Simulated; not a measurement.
# O8V2In2, a composed functional: a self-consistent calculation at fixed positions

Program: an electronic-structure code (development build), plane waves with its own PAW datasets. The cell matches entry 2106117 of the Crystallography Open Database, at 0.974 times its volume per atom.

## Input

Lengths are in Å, energies in eV and positions fractional. Keys for the starting density, mixing and convergence are left out.

```yaml
crystal:
  lattice:
    - [2.85769501, 4.23424645, 0.0]
    - [2.85769501, -4.23424645, 0.0]
    - [0.0, 0.0, -6.53527338]
  atoms:
    - { symbol: O, position: [0.2503, 0.7497, 0.9566] }
    - { symbol: O, position: [0.7497, 0.2503, 0.4566] }
    - { symbol: O, position: [0.7497, 0.2503, 0.0434] }
    - { symbol: O, position: [0.2503, 0.7497, 0.5434] }
    - { symbol: V, position: [0.36258, 0.63742, 0.75] }
    - { symbol: V, position: [0.63742, 0.36258, 0.25] }
    - { symbol: O, position: [0.738, 0.7806, 0.75] }
    - { symbol: O, position: [0.262, 0.2194, 0.25] }
    - { symbol: O, position: [0.7806, 0.738, 0.25] }
    - { symbol: O, position: [0.2194, 0.262, 0.75] }
    - { symbol: In, position: [0.0, 0.0, 0.0] }
    - { symbol: In, position: [0.0, 0.0, 0.5] }
kpoints:
  mp_grid: { grid: [4, 4, 3], shift: [0.5, 0.5, 0.0] }
magnetization:
  spin_polarized: false
scf:
  occupations: { method: fermi_dirac }
  lower_state_search: "off"
hamiltonian:
  pseudopotentials: { kind: paw }
  xc: { exchange: r2scan, correlation: pbe }
basis:
  ecutwfc: 500
```

## Result

- Free energy: -21612.3832 eV per cell, -1801.0319 eV per atom (its zero depends on the PAW datasets)
- Energy extrapolated to zero smearing: -21612.3832 eV per cell
- Valence electrons: 100
- k-points at the start of the run: 12
- Spin: not polarised

Electrons near each atom are the smooth valence density's integral over a sphere (radii in Å: O 0.95, V 1.40, In 1.40). The spheres may overlap, only waves up to 11 Å⁻¹ are summed, and the values aren't ionic charges.

| Atom | Electrons |
|---|---|
| O 1 | 5.79 |
| O 2 | 5.79 |
| O 3 | 5.79 |
| O 4 | 5.79 |
| V 5 | 14.78 |
| V 6 | 14.78 |
| O 7 | 5.80 |
| O 8 | 5.80 |
| O 9 | 5.80 |
| O 10 | 5.80 |
| In 11 | 11.60 |
| In 12 | 11.60 |

Long-wave Fourier components of the smooth valence density, as its integral over the cell times exp(-iG·r), in electrons:

| h k l | d, Å | Re | Im |
|---|---|---|---|
| 0 1 0 | 4.737 | 7.64 | 0.00 |
| 1 0 0 | 4.737 | 7.64 | 0.00 |
| 1 -1 0 | 4.234 | 14.8 | 0.00 |
| 0 1 1 | 3.836 | -19.6 | 0.00 |
| 0 1 -1 | 3.836 | 19.6 | 0.00 |
| 1 0 1 | 3.836 | 19.6 | 0.00 |
| 1 0 -1 | 3.836 | -19.6 | 0.00 |
| 1 -1 1 | 3.554 | -23.0 | 0.00 |
| 1 -1 -1 | 3.554 | 23.0 | 0.00 |
| 0 0 2 | 3.268 | -4.19 | 0.00 |
| 1 1 0 | 2.858 | 30.0 | 0.00 |
| 0 1 2 | 2.690 | 22.5 | 0.00 |
| 0 1 -2 | 2.690 | 22.5 | 0.00 |
| 1 0 2 | 2.690 | 22.5 | 0.00 |

This state isn't known to be the ground state.
